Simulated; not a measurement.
# S4Rb4Zr2, PBE: a self-consistent calculation at fixed positions

Program: an electronic-structure code (development build), plane waves with its own PAW datasets. The cell is a known structure type with other elements put in, at an estimated volume. It was generated, and needn't be a real material.

## Input

Lengths are in Å, energies in eV and positions fractional. Keys for the starting density, mixing and convergence are left out.

```yaml
crystal:
  lattice:
    - [0.0, 0.0, 6.397396]
    - [7.234799, 0.0, 0.0]
    - [3.6174, 6.676869, -3.198698]
  atoms:
    - { symbol: S, position: [0.8996, 0.2877, 0.7992] }
    - { symbol: S, position: [0.1004, 0.7123, 0.2008] }
    - { symbol: S, position: [0.6004, 0.0869, 0.2008] }
    - { symbol: S, position: [0.3996, 0.9131, 0.7992] }
    - { symbol: Rb, position: [0.14885, 0.19605, 0.2977] }
    - { symbol: Rb, position: [0.85115, 0.80395, 0.7023] }
    - { symbol: Rb, position: [0.35115, 0.49375, 0.7023] }
    - { symbol: Rb, position: [0.64885, 0.50625, 0.2977] }
    - { symbol: Zr, position: [0.25, 0.0, 0.0] }
    - { symbol: Zr, position: [0.75, 0.0, 0.0] }
kpoints:
  mp_grid: { grid: [3, 3, 3], shift: [0.0, 0.0, 0.0] }
magnetization:
  spin_polarized: false
scf:
  occupations: { method: cold, width: 0.0416 }
  lower_state_search: "off"
hamiltonian:
  pseudopotentials: { kind: paw }
  xc: pbe
basis:
  ecutwfc: 420
```

## Result

- Free energy: -25055.7352 eV per cell, -2505.5735 eV per atom (its zero depends on the PAW datasets)
- Energy extrapolated to zero smearing: -25055.7336 eV per cell
- Valence electrons: 84
- k-points at the start of the run: 8
- Spin: not polarised

Electrons near each atom are the smooth valence density's integral over a sphere (radii in Å: S 1.32, Rb 1.40, Zr 1.40). The spheres may overlap, only waves up to 11 Å⁻¹ are summed, and the values aren't ionic charges.

| Atom | Electrons |
|---|---|
| S 1 | 5.43 |
| S 2 | 5.43 |
| S 3 | 5.43 |
| S 4 | 5.43 |
| Rb 5 | 7.48 |
| Rb 6 | 7.48 |
| Rb 7 | 7.48 |
| Rb 8 | 7.48 |
| Zr 9 | 10.31 |
| Zr 10 | 10.31 |

Long-wave Fourier components of the smooth valence density, as its integral over the cell times exp(-iG·r), in electrons:

| h k l | d, Å | Re | Im |
|---|---|---|---|
| 0 0 1 | 6.677 | 18.1 | 0.00 |
| 0 1 0 | 6.361 | 16.8 | 0.00 |
| 0 1 1 | 6.361 | 16.8 | 0.00 |
| 1 1 1 | 3.893 | -3.77 | 0.00 |
| 1 1 -1 | 3.893 | 3.77 | 0.00 |
| 1 -1 0 | 3.893 | 3.77 | 0.00 |
| 1 -1 -2 | 3.893 | -3.77 | 0.00 |
| 0 1 2 | 3.791 | 24.5 | 0.00 |
| 0 1 -1 | 3.791 | 24.5 | 0.00 |
| 0 2 1 | 3.617 | -3.23 | 0.00 |
| 0 0 2 | 3.338 | -12.6 | 0.00 |
| 2 0 -1 | 3.199 | 17.2 | 0.00 |
| 0 2 0 | 3.181 | 12.1 | 0.00 |
| 0 2 2 | 3.181 | 12.1 | 0.00 |

This state isn't known to be the ground state.
